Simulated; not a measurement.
# Sr2W4, PBE: a self-consistent calculation at fixed positions

Program: an electronic-structure code (development build), plane waves with its own PAW datasets. The cell is a known structure type with other elements put in, then strained and with its atoms displaced. It was generated, and needn't be a real material.

## Input

Lengths are in Å, energies in eV and positions fractional. Keys for the starting density, mixing and convergence are left out.

```yaml
crystal:
  lattice:
    - [-0.002471, 3.884003, 3.870866]
    - [3.876794, -0.022326, 3.890721]
    - [3.896221, 3.923285, -0.041753]
  atoms:
    - { symbol: Sr, position: [0.991519, 0.044588, 0.977397] }
    - { symbol: Sr, position: [0.247201, 0.252615, 0.266956] }
    - { symbol: W, position: [0.650204, 0.618891, 0.606247] }
    - { symbol: W, position: [0.121841, 0.63925, 0.607315] }
    - { symbol: W, position: [0.618591, 0.647063, 0.102026] }
    - { symbol: W, position: [0.626099, 0.129913, 0.635233] }
kpoints:
  mp_grid: { grid: [4, 4, 4], shift: [0.5, 0.5, 0.5] }
magnetization:
  spin_polarized: false
scf:
  occupations: { method: fermi_dirac }
  lower_state_search: "off"
hamiltonian:
  pseudopotentials: { kind: paw }
  xc: pbe
basis:
  ecutwfc: 420
```

## Result

- Free energy: -48621.6018 eV per cell, -8103.6003 eV per atom (its zero depends on the PAW datasets)
- Energy extrapolated to zero smearing: -48621.4961 eV per cell
- Valence electrons: 76
- k-points at the start of the run: 32
- Spin: not polarised

Electrons near each atom are the smooth valence density's integral over a sphere (radii in Å: Sr 1.40, W 1.40). The spheres may overlap, only waves up to 11 Å⁻¹ are summed, and the values aren't ionic charges.

| Atom | Electrons |
|---|---|
| Sr 1 | 8.37 |
| Sr 2 | 8.36 |
| W 3 | 12.61 |
| W 4 | 12.61 |
| W 5 | 12.58 |
| W 6 | 12.61 |

Long-wave Fourier components of the smooth valence density, as its integral over the cell times exp(-iG·r), in electrons:

| h k l | d, Å | Re | Im |
|---|---|---|---|
| 0 0 1 | 4.543 | -8.74 | 8.68 |
| 0 1 0 | 4.513 | -6.94 | 6.99 |
| 1 0 0 | 4.483 | -6.52 | 9.13 |
| 1 1 1 | 4.479 | -7.13 | -8.26 |
| 1 0 1 | 3.914 | -4.18 | 1.51 |
| 1 1 0 | 3.901 | -1.22 | -1.28 |
| 0 1 1 | 3.888 | 2.53 | -0.02 |
| 0 1 -1 | 2.785 | 8.22 | -1.54 |
| 1 1 2 | 2.764 | 8.35 | -2.73 |
| 1 0 -1 | 2.761 | 8.19 | 0.00 |
| 1 -1 0 | 2.752 | 7.94 | 0.50 |
| 1 2 1 | 2.746 | 8.09 | -2.26 |
| 2 1 1 | 2.742 | 8.37 | -0.04 |
| 1 0 2 | 2.373 | 11.0 | 11.7 |

This state isn't known to be the ground state.
